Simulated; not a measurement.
# Tb2Ru2As2O2, PBE +U: a self-consistent calculation at fixed positions

Program: an electronic-structure code (development build), plane waves with its own PAW datasets. The cell is a slab in vacuum. It was generated, and needn't be a real material. It carries a charge of -1 e.

## Input

Lengths are in Å, energies in eV and positions fractional. Keys for the starting density, mixing and convergence are left out.

```yaml
crystal:
  lattice:
    - [3.98338, 0.0, 0.0]
    - [-0.156342, 4.283532, 0.0]
    - [0.0, 0.0, 19.407218]
  atoms:
    - { symbol: Tb, position: [0.198354, 0.243631, 0.077086], spin: 6.0 }
    - { symbol: Tb, position: [0.69311, 0.77165, 0.370264], spin: -6.0 }
    - { symbol: Ru, position: [0.728809, 0.24983, 0.229225], spin: 2.0 }
    - { symbol: Ru, position: [0.210344, 0.730172, 0.223404], spin: -2.0 }
    - { symbol: As, position: [0.230733, 0.286813, 0.294449] }
    - { symbol: As, position: [0.701415, 0.744018, 0.152704] }
    - { symbol: O, position: [0.739361, 0.325212, 0.018546] }
    - { symbol: O, position: [0.182977, 0.734739, 0.031405] }
kpoints:
  mp_grid: { grid: [5, 4, 1], shift: [0.0, 0.0, 0.0] }
magnetization:
  spin_polarized: true
scf:
  occupations: { method: fermi_dirac }
hamiltonian:
  pseudopotentials: { kind: paw }
  xc: pbe
  hubbard:
    projectors: all-electron-ortho-atomic
    sites:
      - { species: Tb, l: f, u_eff: 5.66 }
      - { species: O, l: p, u_eff: 5.17 }
total_charge: -1
basis:
  ecutwfc: 420
```

## Result

- Free energy: -42484.0025 eV per cell, -5310.5003 eV per atom (its zero depends on the PAW datasets)
- Energy extrapolated to zero smearing: -42483.9244 eV per cell
- Valence electrons: 113
- k-points at the start of the run: 11
- Spin: collinear
- Total spin moment of the cell: about -2.3 μB

Electrons near each atom are the smooth valence density's integral over a sphere (radii in Å: Tb 1.40, Ru 1.40, As 1.40, O 0.95). The spheres may overlap, only waves up to 11 Å⁻¹ are summed, and the values aren't ionic charges. The spin moments are the program's own, from other spheres that don't overlap.

| Atom | Electrons | Spin moment, μB |
|---|---|---|
| Tb 1 | 16.70 | 5.90 |
| Tb 2 | 16.57 | -6.27 |
| Ru 3 | 15.35 | 0.02 |
| Ru 4 | 15.36 | -0.06 |
| As 5 | 14.55 | 0.01 |
| As 6 | 14.35 | -0.04 |
| O 7 | 5.50 | -0.72 |
| O 8 | 5.48 | -0.79 |

Long-wave Fourier components of the smooth valence density, as the integral over the cell of the density times exp(-iG·r), in electrons:

| h k l | d, Å | Re | Im |
|---|---|---|---|
| 0 0 1 | 19.407 | 24.7 | -81.9 |
| 0 0 2 | 9.704 | -25.7 | -15.2 |
| 0 0 3 | 6.469 | 9.56 | -0.67 |
| 0 0 4 | 4.852 | 5.91 | -10.7 |
| 0 1 0 | 4.284 | -5.24 | 0.56 |
| 0 1 1 | 4.183 | -1.00 | -7.69 |
| 0 1 -1 | 4.183 | -5.95 | -14.1 |
| 1 0 0 | 3.981 | 0.65 | -0.07 |
| 0 1 2 | 3.919 | -4.79 | -0.77 |
| 0 1 -2 | 3.919 | 7.19 | -3.90 |
| 1 0 1 | 3.900 | 7.82 | -9.07 |
| 1 0 -1 | 3.900 | 5.52 | -11.6 |
| 0 0 5 | 3.881 | 10.2 | -12.4 |
| 1 0 2 | 3.683 | -4.66 | -7.25 |

This state isn't known to be the ground state. An open f shell has many self-consistent states, and a run often ends in a higher one.
